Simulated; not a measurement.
# Pt2C2As2S4, r2SCAN: a self-consistent calculation at fixed positions

Program: an electronic-structure code (development build), plane waves with its own PAW datasets. The cell is a known structure type with other elements put in, at an estimated volume. It was generated, and needn't be a real material.

## Input

Lengths are in Å, energies in eV and positions fractional. Keys for the starting density, mixing and convergence are left out.

```yaml
crystal:
  lattice:
    - [-5.729483, 0.0, 0.0]
    - [0.0, 0.0, 3.677365]
    - [0.0, 7.771811, 1.838682]
  atoms:
    - { symbol: Pt, position: [0.75, 0.873, 0.36] }
    - { symbol: Pt, position: [0.25, 0.233, 0.64] }
    - { symbol: C, position: [0.751, 0.598, 0.908] }
    - { symbol: C, position: [0.251, 0.506, 0.092] }
    - { symbol: As, position: [0.133, 0.822, 0.46] }
    - { symbol: As, position: [0.633, 0.282, 0.54] }
    - { symbol: S, position: [0.35, 0.634, 0.832] }
    - { symbol: S, position: [0.85, 0.466, 0.168] }
    - { symbol: S, position: [0.35, 0.934, 0.232] }
    - { symbol: S, position: [0.85, 0.166, 0.768] }
kpoints:
  mp_grid: { grid: [3, 5, 3], shift: [0.0, 0.5, 0.5] }
magnetization:
  spin_polarized: false
scf:
  occupations: { method: fermi_dirac }
  lower_state_search: "off"
hamiltonian:
  pseudopotentials: { kind: paw }
  xc: r2scan
basis:
  ecutwfc: 500
```

## Result

- Free energy: -38921.4268 eV per cell, -3892.1427 eV per atom (its zero depends on the PAW datasets)
- Energy extrapolated to zero smearing: -38921.3525 eV per cell
- Valence electrons: 98
- k-points at the start of the run: 23
- Spin: not polarised

Electrons near each atom are the smooth valence density's integral over a sphere (radii in Å: Pt 1.40, C 1.06, As 1.40, S 1.32). The spheres may overlap, only waves up to 11 Å⁻¹ are summed, and the values aren't ionic charges.

| Atom | Electrons |
|---|---|
| Pt 1 | 17.41 |
| Pt 2 | 17.41 |
| C 3 | 3.26 |
| C 4 | 3.26 |
| As 5 | 14.66 |
| As 6 | 14.66 |
| S 7 | 5.36 |
| S 8 | 5.36 |
| S 9 | 5.44 |
| S 10 | 5.44 |

Long-wave Fourier components of the smooth valence density, as its integral over the cell times exp(-iG·r), in electrons:

| h k l | d, Å | Re | Im |
|---|---|---|---|
| 0 0 1 | 7.772 | -35.6 | 0.00 |
| 1 0 1 | 4.612 | 13.4 | -3.54 |
| 1 0 -1 | 4.612 | -13.4 | 3.54 |
| 0 0 2 | 3.886 | 6.93 | 0.00 |
| 0 1 0 | 3.579 | 7.14 | -2.51 |
| 0 1 1 | 3.579 | 7.14 | -2.50 |
| 1 0 2 | 3.216 | -16.6 | 4.65 |
| 1 0 -2 | 3.216 | 16.6 | -4.65 |
| 1 1 0 | 3.035 | 1.93 | 9.98 |
| 1 1 1 | 3.035 | -1.93 | -9.98 |
| 1 -1 0 | 3.035 | 4.50 | -8.72 |
| 1 -1 -1 | 3.035 | -4.51 | 8.72 |
| 0 1 2 | 2.999 | -32.2 | 11.0 |
| 0 1 -1 | 2.999 | -32.2 | 11.0 |

This state isn't known to be the ground state.
